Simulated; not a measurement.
# Mg2CaSb2, PBE: a self-consistent calculation at fixed positions

Program: an electronic-structure code (development build), plane waves with its own PAW datasets. The cell is a crystal's, with a point defect. It was generated, and needn't be a real material.

## Input

Lengths are in Å, energies in eV and positions fractional. Keys for the starting density, mixing and convergence are left out.

```yaml
crystal:
  lattice:
    - [4.64981, 0.025697, 0.049204]
    - [-2.302651, 3.906488, -0.029791]
    - [0.080036, -0.009746, 7.374924]
  atoms:
    - { symbol: Mg, position: [0.011503, 0.000942, 0.004926] }
    - { symbol: Mg, position: [0.347633, 0.683319, 0.637764] }
    - { symbol: Ca, position: [0.672736, 0.348227, 0.361541] }
    - { symbol: Sb, position: [0.314921, 0.657, 0.249233] }
    - { symbol: Sb, position: [0.661212, 0.334583, 0.754251] }
kpoints:
  mp_grid: { grid: [5, 5, 3], shift: [0.5, 0.5, 0.5] }
magnetization:
  spin_polarized: false
scf:
  occupations: { method: fermi_dirac }
  lower_state_search: "off"
hamiltonian:
  pseudopotentials: { kind: paw }
  xc: pbe
basis:
  ecutwfc: 420
```

## Result

- Free energy: -18635.2872 eV per cell, -3727.0574 eV per atom (its zero depends on the PAW datasets)
- Energy extrapolated to zero smearing: -18635.2869 eV per cell
- Valence electrons: 60
- k-points at the start of the run: 38
- Spin: not polarised

Electrons near each atom are the smooth valence density's integral over a sphere (radii in Å: Mg 1.40, Ca 1.40, Sb 1.40). The spheres may overlap, only waves up to 11 Å⁻¹ are summed, and the values aren't ionic charges.

| Atom | Electrons |
|---|---|
| Mg 1 | 8.65 |
| Mg 2 | 9.01 |
| Ca 3 | 8.73 |
| Sb 4 | 13.38 |
| Sb 5 | 13.30 |

Long-wave Fourier components of the smooth valence density, as the integral over the cell of the density times exp(-iG·r), in electrons:

| h k l | d, Å | Re | Im |
|---|---|---|---|
| 0 0 1 | 7.374 | -2.06 | -0.05 |
| 1 0 0 | 4.018 | -10.2 | -1.71 |
| 1 -1 0 | 3.979 | -10.4 | -0.41 |
| 0 1 0 | 3.919 | -10.8 | 1.27 |
| 0 0 2 | 3.687 | -15.6 | -1.19 |
| 1 0 1 | 3.554 | 3.13 | -2.64 |
| 1 -1 1 | 3.531 | 19.9 | -1.40 |
| 1 0 -1 | 3.503 | 20.9 | 2.68 |
| 1 -1 -1 | 3.473 | 3.58 | -1.10 |
| 0 1 -1 | 3.465 | 3.80 | -2.04 |
| 0 1 1 | 3.457 | 19.4 | -0.70 |
| 1 0 2 | 2.740 | 4.85 | 1.03 |
| 1 -1 2 | 2.731 | 26.6 | 0.27 |
| 1 0 -2 | 2.694 | 25.4 | -0.63 |

This state isn't known to be the ground state.
